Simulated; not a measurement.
# Sc2Ge2O7, r2SCAN with spin-orbit coupling: a self-consistent calculation at fixed positions

Program: an electronic-structure code (development build), plane waves with its own PAW datasets. The cell is a known structure type with other elements put in, at an estimated volume. It was generated, and needn't be a real material.

## Input

Lengths are in Å, energies in eV and positions fractional. Keys for the starting density, mixing and convergence are left out.

```yaml
crystal:
  lattice:
    - [3.355728, 4.389047, 0.0]
    - [3.355728, -4.389047, 0.0]
    - [1.1016, 0.0, -4.722656]
  atoms:
    - { symbol: Sc, position: [0.3, 0.7, 0.5] }
    - { symbol: Sc, position: [0.7, 0.3, 0.5] }
    - { symbol: Ge, position: [0.222, 0.222, 0.064] }
    - { symbol: Ge, position: [0.778, 0.778, 0.936] }
    - { symbol: O, position: [0.0, 0.0, 0.0] }
    - { symbol: O, position: [0.403, 0.403, 0.767] }
    - { symbol: O, position: [0.597, 0.597, 0.233] }
    - { symbol: O, position: [0.4, 0.1, 0.269] }
    - { symbol: O, position: [0.9, 0.6, 0.731] }
    - { symbol: O, position: [0.6, 0.9, 0.731] }
    - { symbol: O, position: [0.1, 0.4, 0.269] }
kpoints:
  mp_grid: { grid: [4, 4, 4], shift: [0.0, 0.0, 0.5] }
magnetization:
  noncollinear: true
  spin_orbit: true
scf:
  occupations: { method: gaussian, width: 0.0117 }
hamiltonian:
  pseudopotentials: { kind: paw_fr }
  xc: r2scan
basis:
  ecutwfc: 500
```

## Result

- Free energy: -16869.6134 eV per cell, -1533.6012 eV per atom (its zero depends on the PAW datasets)
- Energy extrapolated to zero smearing: -16869.6134 eV per cell
- Valence electrons: 92
- k-points at the start of the run: 20
- Spin: spinor wavefunctions, with every site's spin moment under 0.01 μB

Electrons near each atom are the smooth valence density's integral over a sphere (radii in Å: Sc 1.40, Ge 1.40, O 0.95). The spheres may overlap, only waves up to 11 Å⁻¹ are summed, and the values aren't ionic charges.

| Atom | Electrons |
|---|---|
| Sc 1 | 9.45 |
| Sc 2 | 9.45 |
| Ge 3 | 16.41 |
| Ge 4 | 16.41 |
| O 5 | 6.19 |
| O 6 | 5.90 |
| O 7 | 5.90 |
| O 8 | 5.85 |
| O 9 | 5.85 |
| O 10 | 5.85 |
| O 11 | 5.85 |

Long-wave Fourier components of the smooth valence density, as its integral over the cell times exp(-iG·r), in electrons:

| h k l | d, Å | Re | Im |
|---|---|---|---|
| 0 1 0 | 5.242 | -4.87 | 0.00 |
| 1 0 0 | 5.242 | -4.87 | 0.00 |
| 0 0 1 | 4.723 | 8.60 | 0.00 |
| 1 -1 0 | 4.389 | 19.0 | 0.00 |
| 1 0 1 | 3.878 | -2.14 | 0.00 |
| 0 1 1 | 3.878 | -2.14 | 0.00 |
| 1 1 0 | 3.268 | -16.6 | 0.00 |
| 0 1 -1 | 3.228 | 24.4 | 0.00 |
| 1 0 -1 | 3.228 | 24.4 | 0.00 |
| 1 -1 1 | 3.215 | 35.0 | 0.00 |
| 1 -1 -1 | 3.215 | 35.0 | 0.00 |
| 1 1 1 | 3.028 | -33.0 | 0.00 |
| 1 -2 0 | 2.671 | 9.58 | 0.00 |
| 2 -1 0 | 2.671 | 9.58 | 0.00 |

This state isn't known to be the ground state.
